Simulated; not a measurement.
# NaBa2MgCl6, PBE: a self-consistent calculation at fixed positions

Program: an electronic-structure code (development build), plane waves with its own PAW datasets. The cell is a known structure type with other elements put in, at an estimated volume. It was generated, and needn't be a real material.

## Input

Lengths are in Å, energies in eV and positions fractional. Keys for the starting density, mixing and convergence are left out.

```yaml
crystal:
  lattice:
    - [0.0, 4.97675, 4.97675]
    - [4.97675, 0.0, 4.97675]
    - [4.97675, 4.97675, 0.0]
  atoms:
    - { symbol: Na, position: [0.5, 0.5, 0.5] }
    - { symbol: Ba, position: [0.25, 0.25, 0.25] }
    - { symbol: Ba, position: [0.75, 0.75, 0.75] }
    - { symbol: Mg, position: [0.0, 0.0, 0.0] }
    - { symbol: Cl, position: [0.776, 0.224, 0.224] }
    - { symbol: Cl, position: [0.224, 0.776, 0.224] }
    - { symbol: Cl, position: [0.224, 0.776, 0.776] }
    - { symbol: Cl, position: [0.776, 0.224, 0.776] }
    - { symbol: Cl, position: [0.224, 0.224, 0.776] }
    - { symbol: Cl, position: [0.776, 0.776, 0.224] }
kpoints:
  mp_grid: { grid: [3, 3, 3], shift: [0.0, 0.0, 0.0] }
magnetization:
  spin_polarized: false
scf:
  occupations: { method: fermi_dirac }
  lower_state_search: "off"
hamiltonian:
  pseudopotentials: { kind: paw }
  xc: pbe
basis:
  ecutwfc: 420
```

## Result

- Free energy: -21804.1206 eV per cell, -2180.4121 eV per atom (its zero depends on the PAW datasets)
- Energy extrapolated to zero smearing: -21804.0604 eV per cell
- Valence electrons: 81
- k-points at the start of the run: 4
- Spin: not polarised

Electrons near each atom are the smooth valence density's integral over a sphere (radii in Å: Na 1.40, Ba 1.40, Mg 1.40, Cl 1.28). The spheres may overlap, only waves up to 11 Å⁻¹ are summed, and the values aren't ionic charges.

| Atom | Electrons |
|---|---|
| Na 1 | 8.30 |
| Ba 2 | 7.32 |
| Ba 3 | 7.32 |
| Mg 4 | 10.14 |
| Cl 5 | 6.31 |
| Cl 6 | 6.31 |
| Cl 7 | 6.31 |
| Cl 8 | 6.31 |
| Cl 9 | 6.31 |
| Cl 10 | 6.31 |

Long-wave Fourier components of the smooth valence density, as its integral over the cell times exp(-iG·r), in electrons:

| h k l | d, Å | Re | Im |
|---|---|---|---|
| 0 0 1 | 5.747 | 6.51 | 0.00 |
| 0 1 0 | 5.747 | 6.51 | 0.00 |
| 1 0 0 | 5.747 | 6.51 | 0.00 |
| 1 1 1 | 5.747 | 6.51 | 0.00 |
| 0 1 1 | 4.977 | 15.2 | 0.00 |
| 1 0 1 | 4.977 | 15.2 | 0.00 |
| 1 1 0 | 4.977 | 15.2 | 0.00 |
| 0 1 -1 | 3.519 | 15.6 | 0.00 |
| 1 0 -1 | 3.519 | 15.6 | 0.00 |
| 1 1 2 | 3.519 | 15.6 | 0.00 |
| 1 2 1 | 3.519 | 15.6 | 0.00 |
| 1 -1 0 | 3.519 | 15.6 | 0.00 |
| 2 1 1 | 3.519 | 15.6 | 0.00 |
| 0 1 2 | 3.001 | -0.58 | 0.00 |

This state isn't known to be the ground state.
